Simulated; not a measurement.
# N3Os6, r2SCAN: a self-consistent calculation at fixed positions

Program: an electronic-structure code (development build), plane waves with its own PAW datasets. The cell is a known structure type with other elements put in, then strained and with its atoms displaced. It was generated, and needn't be a real material.

## Input

Lengths are in Å, energies in eV and positions fractional. Keys for the starting density, mixing and convergence are left out.

```yaml
crystal:
  lattice:
    - [2.912042, 4.974088, -0.079159]
    - [-2.858817, 4.943359, -0.058649]
    - [-0.011839, -0.045927, 3.310339]
  atoms:
    - { symbol: "N", position: [0.347266, 0.335564, 0.062116] }
    - { symbol: "N", position: [0.683906, 0.656906, 0.995504] }
    - { symbol: Os, position: [0.251008, 0.739531, 0.964777], spin: 2.0 }
    - { symbol: Os, position: [0.745092, 0.999649, 0.983575], spin: 2.0 }
    - { symbol: Os, position: [0.000807, 0.2599, 0.972965], spin: 2.0 }
    - { symbol: Os, position: [0.590105, 0.408877, 0.512262], spin: 2.0 }
    - { symbol: Os, position: [0.406238, 0.990027, 0.516098], spin: 2.0 }
    - { symbol: Os, position: [0.008, 0.593844, 0.501974], spin: 2.0 }
    - { symbol: "N", position: [0.011777, 0.007535, 0.507615] }
kpoints:
  mp_grid: { grid: [4, 4, 5], shift: [0.0, 0.5, 0.5] }
magnetization:
  spin_polarized: true
scf:
  occupations: { method: fermi_dirac }
hamiltonian:
  pseudopotentials: { kind: paw }
  xc: r2scan
basis:
  ecutwfc: 500
```

## Result

- Free energy: -69524.1995 eV per cell, -7724.9111 eV per atom (its zero depends on the PAW datasets)
- Energy extrapolated to zero smearing: -69524.0787 eV per cell
- Valence electrons: 111
- k-points at the start of the run: 40
- Spin: collinear, with every site's spin moment under 0.01 μB

Electrons near each atom are the smooth valence density's integral over a sphere (radii in Å: N 1.02, Os 1.40). The spheres may overlap, only waves up to 11 Å⁻¹ are summed, and the values aren't ionic charges.

| Atom | Electrons |
|---|---|
| N 1 | 4.94 |
| N 2 | 4.91 |
| Os 3 | 15.78 |
| Os 4 | 15.63 |
| Os 5 | 15.71 |
| Os 6 | 15.34 |
| Os 7 | 15.28 |
| Os 8 | 15.39 |
| N 9 | 5.08 |

Long-wave Fourier components of the smooth valence density, as its integral over the cell times exp(-iG·r), in electrons:

| h k l | d, Å | Re | Im |
|---|---|---|---|
| 1 0 0 | 5.010 | 3.75 | -0.88 |
| 0 1 0 | 4.965 | 2.24 | 0.71 |
| 1 1 0 | 4.957 | 4.00 | 0.55 |
| 0 0 1 | 3.309 | 2.86 | 5.85 |
| 1 -1 0 | 2.885 | -11.5 | 0.42 |
| 2 1 0 | 2.881 | -10.9 | -1.16 |
| 1 2 0 | 2.855 | -11.5 | -1.08 |
| 1 1 -1 | 2.788 | 4.48 | -1.20 |
| 1 0 -1 | 2.787 | 7.49 | 0.39 |
| 0 1 -1 | 2.764 | 7.88 | -2.01 |
| 0 1 1 | 2.744 | 5.43 | 1.06 |
| 1 0 1 | 2.736 | 7.58 | 2.36 |
| 1 1 1 | 2.718 | 8.15 | 3.04 |
| 2 0 0 | 2.505 | 5.90 | -0.87 |

This state isn't known to be the ground state.
